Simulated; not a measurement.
# Ag2F8Au2, a composed functional: a self-consistent calculation at fixed positions

Program: an electronic-structure code (development build), plane waves with its own PAW datasets. The cell is strained, with displaced atoms. It was generated, and needn't be a real material.

## Input

Lengths are in Å, energies in eV and positions fractional. Keys for the starting density, mixing and convergence are left out.

```yaml
crystal:
  lattice:
    - [0.054784, 5.92673, -0.015649]
    - [5.890064, 0.054784, -0.000879]
    - [2.973245, 3.005372, -5.3487]
  atoms:
    - { symbol: Ag, position: [0.252135, 0.241669, 0.50629] }
    - { symbol: Ag, position: [0.721936, 0.746593, 0.500953] }
    - { symbol: F, position: [0.521121, 0.055357, 0.217072] }
    - { symbol: F, position: [0.043244, 0.217208, 0.280187] }
    - { symbol: F, position: [0.233722, 0.727834, 0.195168] }
    - { symbol: F, position: [0.66822, 0.551916, 0.240974] }
    - { symbol: F, position: [0.893102, 0.750187, 0.801157] }
    - { symbol: F, position: [0.432538, 0.918971, 0.779874] }
    - { symbol: F, position: [0.332111, 0.470955, 0.744244] }
    - { symbol: F, position: [0.735494, 0.279592, 0.810968] }
    - { symbol: Au, position: [0.487759, 0.981768, 0.975075] }
    - { symbol: Au, position: [0.005879, 0.483555, 0.986727] }
kpoints:
  mp_grid: { grid: [4, 4, 4], shift: [0.5, 0.0, 0.5] }
magnetization:
  spin_polarized: false
scf:
  occupations: { method: fermi_dirac }
  lower_state_search: "off"
hamiltonian:
  pseudopotentials: { kind: paw }
  xc: { exchange: r2scan, correlation: pbesol }
basis:
  ecutwfc: 500
```

## Result

- Free energy: -48058.1434 eV per cell, -4004.8453 eV per atom (its zero depends on the PAW datasets)
- Energy extrapolated to zero smearing: -48058.1412 eV per cell
- Valence electrons: 132
- k-points at the start of the run: 32
- Spin: not polarised

Electrons near each atom are the smooth valence density's integral over a sphere (radii in Å: Ag 1.40, F 0.96, Au 1.40). The spheres may overlap, only waves up to 11 Å⁻¹ are summed, and the values aren't ionic charges.

| Atom | Electrons |
|---|---|
| Ag 1 | 17.70 |
| Ag 2 | 17.72 |
| F 3 | 6.74 |
| F 4 | 6.69 |
| F 5 | 6.97 |
| F 6 | 6.66 |
| F 7 | 6.76 |
| F 8 | 6.98 |
| F 9 | 6.74 |
| F 10 | 6.82 |
| Au 11 | 19.65 |
| Au 12 | 18.01 |

Long-wave Fourier components of the smooth valence density, as the integral over the cell of the density times exp(-iG·r), in electrons:

| h k l | d, Å | Re | Im |
|---|---|---|---|
| 0 0 1 | 5.340 | 6.78 | 4.14 |
| 1 0 1 | 5.194 | -0.98 | -2.58 |
| 1 0 0 | 5.170 | -10.4 | -1.44 |
| 0 1 1 | 5.158 | -1.51 | 2.36 |
| 0 1 0 | 5.157 | -1.05 | 2.15 |
| 1 1 1 | 4.216 | -9.27 | -2.52 |
| 1 -1 0 | 4.139 | -7.47 | 2.82 |
| 1 1 2 | 3.316 | -47.0 | -9.01 |
| 1 1 0 | 3.303 | -49.5 | -8.96 |
| 1 -1 1 | 3.277 | -55.6 | -4.39 |
| 1 -1 -1 | 3.266 | -57.2 | -0.44 |
| 1 0 2 | 3.059 | -3.36 | 1.99 |
| 0 1 2 | 3.047 | 4.82 | 1.39 |
| 0 1 -1 | 3.046 | 2.18 | 3.94 |

This state isn't known to be the ground state.
